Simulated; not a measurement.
# InSiTe3, a composed functional: a self-consistent calculation at fixed positions

Program: an electronic-structure code (development build), plane waves with its own PAW datasets. The cell is strained, with displaced atoms. It was generated, and needn't be a real material.

## Input

Lengths are in Å, energies in eV and positions fractional. Keys for the starting density, mixing and convergence are left out.

```yaml
crystal:
  lattice:
    - [3.465911, 5.953556, -0.226685]
    - [-3.582871, 6.021083, -0.053447]
    - [-0.17469, -0.16309, 7.14352]
  atoms:
    - { symbol: In, position: [0.339464, 0.305169, 0.527132] }
    - { symbol: Si, position: [0.021084, 0.980309, 0.341265] }
    - { symbol: Te, position: [0.970441, 0.685856, 0.282579] }
    - { symbol: Te, position: [0.339694, 0.012055, 0.255115] }
    - { symbol: Te, position: [0.696903, 0.326416, 0.2526] }
kpoints:
  mp_grid: { grid: [3, 3, 3], shift: [0.0, 0.5, 0.5] }
magnetization:
  spin_polarized: false
scf:
  occupations: { method: gaussian, width: 0.164 }
  lower_state_search: "off"
hamiltonian:
  pseudopotentials: { kind: paw }
  xc: { exchange: r2scan, correlation: pbesol }
basis:
  ecutwfc: 500
```

## Result

- Free energy: -27273.4406 eV per cell, -5454.6881 eV per atom (its zero depends on the PAW datasets)
- Energy extrapolated to zero smearing: -27273.4009 eV per cell
- Valence electrons: 65
- k-points at the start of the run: 14
- Spin: not polarised

Electrons near each atom are the smooth valence density's integral over a sphere (radii in Å: In 1.40, Si 1.40, Te 1.40). The spheres may overlap, only waves up to 11 Å⁻¹ are summed, and the values aren't ionic charges.

| Atom | Electrons |
|---|---|
| In 1 | 11.28 |
| Si 2 | 3.53 |
| Te 3 | 14.19 |
| Te 4 | 14.15 |
| Te 5 | 14.10 |

Long-wave Fourier components of the smooth valence density, as the integral over the cell of the density times exp(-iG·r), in electrons:

| h k l | d, Å | Re | Im |
|---|---|---|---|
| 0 0 1 | 7.131 | -16.6 | -43.4 |
| 0 1 0 | 6.125 | 0.97 | -10.6 |
| 1 0 0 | 6.013 | -1.46 | -5.70 |
| 1 1 0 | 5.982 | -6.16 | 7.05 |
| 1 0 -1 | 4.754 | -2.83 | 12.3 |
| 1 1 -1 | 4.692 | 9.43 | -8.43 |
| 0 1 1 | 4.691 | 3.95 | 2.52 |
| 0 1 -1 | 4.603 | 1.86 | 11.2 |
| 1 1 1 | 4.481 | 3.24 | -10.3 |
| 1 0 1 | 4.454 | 6.50 | 3.96 |
| 0 0 2 | 3.566 | -23.9 | 3.98 |
| 1 -1 0 | 3.521 | -4.85 | -29.7 |
| 1 2 0 | 3.502 | -9.46 | -22.7 |
| 2 1 0 | 3.439 | -3.24 | 28.3 |

This state isn't known to be the ground state.
